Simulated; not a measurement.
# Cr2O8Nd2, PBE: a self-consistent calculation at fixed positions

Program: an electronic-structure code (development build), plane waves with its own PAW datasets. The cell is disordered. It was generated, and needn't be a real material.

## Input

Lengths are in Å, energies in eV and positions fractional. Keys for the starting density, mixing and convergence are left out.

```yaml
crystal:
  lattice:
    - [4.902166, 0.448887, 1.453106]
    - [-0.224803, 6.31558, -1.30543]
    - [0.348742, -0.952171, 6.174417]
  atoms:
    - { symbol: Cr, position: [0.838438, 0.617661, 0.349221] }
    - { symbol: Cr, position: [0.391707, 0.67208, 0.14275] }
    - { symbol: O, position: [0.793205, 0.851144, 0.147525] }
    - { symbol: O, position: [0.185733, 0.198831, 0.479352] }
    - { symbol: O, position: [0.1106, 0.983137, 0.201554] }
    - { symbol: O, position: [0.038424, 0.248251, 0.153351] }
    - { symbol: O, position: [0.862458, 0.324951, 0.481628] }
    - { symbol: O, position: [0.682034, 0.666588, 0.775104] }
    - { symbol: O, position: [0.480077, 0.995572, 0.411737] }
    - { symbol: O, position: [0.815335, 0.042983, 0.486991] }
    - { symbol: Nd, position: [0.207604, 0.747278, 0.707398] }
    - { symbol: Nd, position: [0.599724, 0.155659, 0.993845] }
kpoints:
  mp_grid: { grid: [4, 3, 3], shift: [0.5, 0.5, 0.5] }
magnetization:
  spin_polarized: false
scf:
  occupations: { method: fermi_dirac }
  lower_state_search: "off"
hamiltonian:
  pseudopotentials: { kind: paw }
  xc: pbe
basis:
  ecutwfc: 420
```

## Result

- Free energy: -25929.6336 eV per cell, -2160.8028 eV per atom (its zero depends on the PAW datasets)
- Energy extrapolated to zero smearing: -25928.8872 eV per cell
- Valence electrons: 104
- k-points at the start of the run: 18
- Spin: not polarised

Electrons near each atom are the smooth valence density's integral over a sphere (radii in Å: Cr 1.40, O 0.95, Nd 1.40). The spheres may overlap, only waves up to 11 Å⁻¹ are summed, and the values aren't ionic charges.

| Atom | Electrons |
|---|---|
| Cr 1 | 12.86 |
| Cr 2 | 12.92 |
| O 3 | 5.43 |
| O 4 | 5.31 |
| O 5 | 5.37 |
| O 6 | 5.40 |
| O 7 | 5.32 |
| O 8 | 5.45 |
| O 9 | 5.35 |
| O 10 | 5.33 |
| Nd 11 | 11.41 |
| Nd 12 | 11.35 |

Long-wave Fourier components of the smooth valence density, as its integral over the cell times exp(-iG·r), in electrons:

| h k l | d, Å | Re | Im |
|---|---|---|---|
| 0 1 0 | 6.000 | 7.11 | 14.0 |
| 0 0 1 | 5.513 | -3.73 | -22.0 |
| 0 1 -1 | 5.102 | 2.74 | 4.24 |
| 1 0 0 | 4.829 | 2.46 | 7.46 |
| 1 0 1 | 4.458 | -10.0 | -8.57 |
| 1 1 0 | 4.005 | 1.49 | -8.73 |
| 1 -1 1 | 3.948 | 5.10 | -1.84 |
| 1 -1 0 | 3.558 | -5.17 | 3.51 |
| 0 1 1 | 3.472 | 0.53 | 1.41 |
| 1 1 1 | 3.296 | 2.84 | 14.7 |
| 1 1 -1 | 3.187 | 17.9 | 1.83 |
| 0 2 -1 | 3.170 | -3.15 | 4.68 |
| 1 0 -1 | 3.142 | -15.7 | 1.00 |
| 0 2 0 | 3.000 | -15.1 | -23.2 |

This state isn't known to be the ground state.
